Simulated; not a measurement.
# Na4Mg2C4O12, r2SCAN: a self-consistent calculation at fixed positions

Program: an electronic-structure code (development build), plane waves with its own PAW datasets. The cell is strained, with displaced atoms. It was generated, and needn't be a real material.

## Input

Lengths are in Å, energies in eV and positions fractional. Keys for the starting density, mixing and convergence are left out.

```yaml
crystal:
  lattice:
    - [7.619313, 4.430978, 0.000611]
    - [-2.495392, 4.354111, 0.026705]
    - [-2.532019, 1.464343, 5.51837]
  atoms:
    - { symbol: Na, position: [0.077341, 0.722747, 0.578132] }
    - { symbol: Na, position: [0.59754, 0.21998, 0.583051] }
    - { symbol: Na, position: [0.403524, 0.80481, 0.412092] }
    - { symbol: Na, position: [0.89832, 0.325091, 0.394107] }
    - { symbol: Mg, position: [0.998159, 0.013644, 0.982354] }
    - { symbol: Mg, position: [0.513157, 0.494866, 0.990231] }
    - { symbol: C, position: [0.209279, 0.364739, 0.249515] }
    - { symbol: C, position: [0.701739, 0.886793, 0.225639] }
    - { symbol: C, position: [0.290623, 0.125898, 0.76722] }
    - { symbol: C, position: [0.792382, 0.633246, 0.752456] }
    - { symbol: O, position: [0.335766, 0.331813, 0.229061] }
    - { symbol: O, position: [0.850536, 0.827792, 0.208607] }
    - { symbol: O, position: [0.143452, 0.631202, 0.22741] }
    - { symbol: O, position: [0.658373, 0.130432, 0.224058] }
    - { symbol: O, position: [0.100303, 0.210651, 0.230742] }
    - { symbol: O, position: [0.607309, 0.702654, 0.226992] }
    - { symbol: O, position: [0.149273, 0.170472, 0.756491] }
    - { symbol: O, position: [0.64478, 0.660631, 0.773849] }
    - { symbol: O, position: [0.350775, 0.864118, 0.793013] }
    - { symbol: O, position: [0.840144, 0.369871, 0.757902] }
    - { symbol: O, position: [0.390547, 0.292916, 0.772115] }
    - { symbol: O, position: [0.891013, 0.829735, 0.766103] }
kpoints:
  mp_grid: { grid: [2, 4, 3], shift: [0.0, 0.5, 0.5] }
magnetization:
  spin_polarized: false
scf:
  occupations: { method: fermi_dirac }
  lower_state_search: "off"
hamiltonian:
  pseudopotentials: { kind: paw }
  xc: r2scan
basis:
  ecutwfc: 500
```

## Result

- Free energy: -17647.7128 eV per cell, -802.1688 eV per atom (its zero depends on the PAW datasets)
- Energy extrapolated to zero smearing: -17647.7128 eV per cell
- Valence electrons: 144
- k-points at the start of the run: 12
- Spin: not polarised

Electrons near each atom are the smooth valence density's integral over a sphere (radii in Å: Na 1.40, Mg 1.40, C 1.06, O 0.95). The spheres may overlap, only waves up to 11 Å⁻¹ are summed, and the values aren't ionic charges.

| Atom | Electrons |
|---|---|
| Na 1 | 8.26 |
| Na 2 | 8.25 |
| Na 3 | 8.24 |
| Na 4 | 8.32 |
| Mg 5 | 9.53 |
| Mg 6 | 9.54 |
| C 7 | 6.27 |
| C 8 | 5.83 |
| C 9 | 6.16 |
| C 10 | 5.22 |
| O 11 | 6.17 |
| O 12 | 5.89 |
| O 13 | 5.88 |
| O 14 | 6.03 |
| O 15 | 6.06 |
| O 16 | 6.06 |
| O 17 | 6.06 |
| O 18 | 5.93 |
| O 19 | 5.94 |
| O 20 | 5.89 |
| O 21 | 6.11 |
| O 22 | 5.93 |

Long-wave Fourier components of the smooth valence density, as the integral over the cell of the density times exp(-iG·r), in electrons:

| h k l | d, Å | Re | Im |
|---|---|---|---|
| 1 0 0 | 8.516 | 1.01 | 2.19 |
| 0 0 1 | 5.505 | 0.77 | 0.15 |
| 1 0 -1 | 5.286 | -0.89 | 1.77 |
| 0 1 1 | 4.585 | 1.80 | 2.27 |
| 0 1 0 | 4.548 | -0.06 | -1.09 |
| 2 0 0 | 4.258 | 8.99 | -0.83 |
| 1 1 0 | 4.217 | 3.91 | -1.73 |
| 1 -1 -1 | 4.215 | 6.66 | -1.60 |
| 1 0 1 | 4.160 | -1.30 | -0.67 |
| 2 0 -1 | 3.888 | 14.5 | -2.11 |
| 1 1 1 | 3.879 | 15.4 | 3.60 |
| 1 -1 0 | 3.833 | 15.2 | -1.83 |
| 2 1 0 | 3.303 | -0.98 | 4.81 |
| 2 -1 -1 | 3.287 | 0.73 | 4.44 |

This state isn't known to be the ground state.
